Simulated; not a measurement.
# Br6Ti2Cs2, PBE: a self-consistent calculation at fixed positions

Program: an electronic-structure code (development build), plane waves with its own PAW datasets. The cell is strained, with displaced atoms. It was generated, and needn't be a real material.

## Input

Lengths are in Å, energies in eV and positions fractional. Keys for the starting density, mixing and convergence are left out.

```yaml
crystal:
  lattice:
    - [3.966369, 6.667649, -0.010663]
    - [-3.793441, 6.567809, -0.044343]
    - [0.027965, -0.026369, 6.203395]
  atoms:
    - { symbol: Br, position: [0.166611, 0.111902, 0.246748] }
    - { symbol: Br, position: [0.879847, 0.263094, 0.748145] }
    - { symbol: Br, position: [0.700381, 0.14747, 0.298546] }
    - { symbol: Br, position: [0.823651, 0.849549, 0.753925] }
    - { symbol: Br, position: [0.178179, 0.63793, 0.269697] }
    - { symbol: Br, position: [0.332872, 0.816666, 0.731143] }
    - { symbol: Ti, position: [0.020158, 0.908228, 0.992097] }
    - { symbol: Ti, position: [0.987185, 0.99516, 0.519702] }
    - { symbol: Cs, position: [0.314076, 0.339689, 0.753668] }
    - { symbol: Cs, position: [0.666019, 0.683701, 0.260271] }
kpoints:
  mp_grid: { grid: [3, 3, 3], shift: [0.0, 0.0, 0.0] }
magnetization:
  spin_polarized: false
scf:
  occupations: { method: fermi_dirac, width: 0.0184 }
  lower_state_search: "off"
hamiltonian:
  pseudopotentials: { kind: paw }
  xc: pbe
basis:
  ecutwfc: 420
```

## Result

- Free energy: -33051.7383 eV per cell, -3305.1738 eV per atom (its zero depends on the PAW datasets)
- Energy extrapolated to zero smearing: -33051.7291 eV per cell
- Valence electrons: 84
- k-points at the start of the run: 14
- Spin: not polarised

Electrons near each atom are the smooth valence density's integral over a sphere (radii in Å: Br 1.40, Ti 1.40, Cs 1.40). The spheres may overlap, only waves up to 11 Å⁻¹ are summed, and the values aren't ionic charges.

| Atom | Electrons |
|---|---|
| Br 1 | 6.14 |
| Br 2 | 6.26 |
| Br 3 | 6.19 |
| Br 4 | 6.29 |
| Br 5 | 6.16 |
| Br 6 | 6.13 |
| Ti 7 | 10.96 |
| Ti 8 | 11.23 |
| Cs 9 | 6.68 |
| Cs 10 | 6.68 |

Long-wave Fourier components of the smooth valence density, as the integral over the cell of the density times exp(-iG·r), in electrons:

| h k l | d, Å | Re | Im |
|---|---|---|---|
| 1 0 0 | 6.769 | 22.6 | -1.55 |
| 0 1 0 | 6.618 | 22.6 | 6.79 |
| 1 1 0 | 6.616 | 21.2 | 6.06 |
| 0 0 1 | 6.203 | -3.15 | 2.07 |
| 1 0 1 | 4.581 | 2.65 | -0.33 |
| 1 0 -1 | 4.566 | -1.29 | -5.13 |
| 0 1 -1 | 4.553 | -4.33 | 2.79 |
| 1 1 -1 | 4.545 | 0.05 | 0.59 |
| 1 1 1 | 4.506 | -4.44 | 3.80 |
| 0 1 1 | 4.499 | 0.40 | 6.54 |
| 1 -1 0 | 3.879 | 16.9 | 0.98 |
| 2 1 0 | 3.878 | 17.6 | 3.78 |
| 1 2 0 | 3.792 | 15.1 | 3.34 |
| 2 0 0 | 3.385 | 0.82 | 0.27 |

This state isn't known to be the ground state.
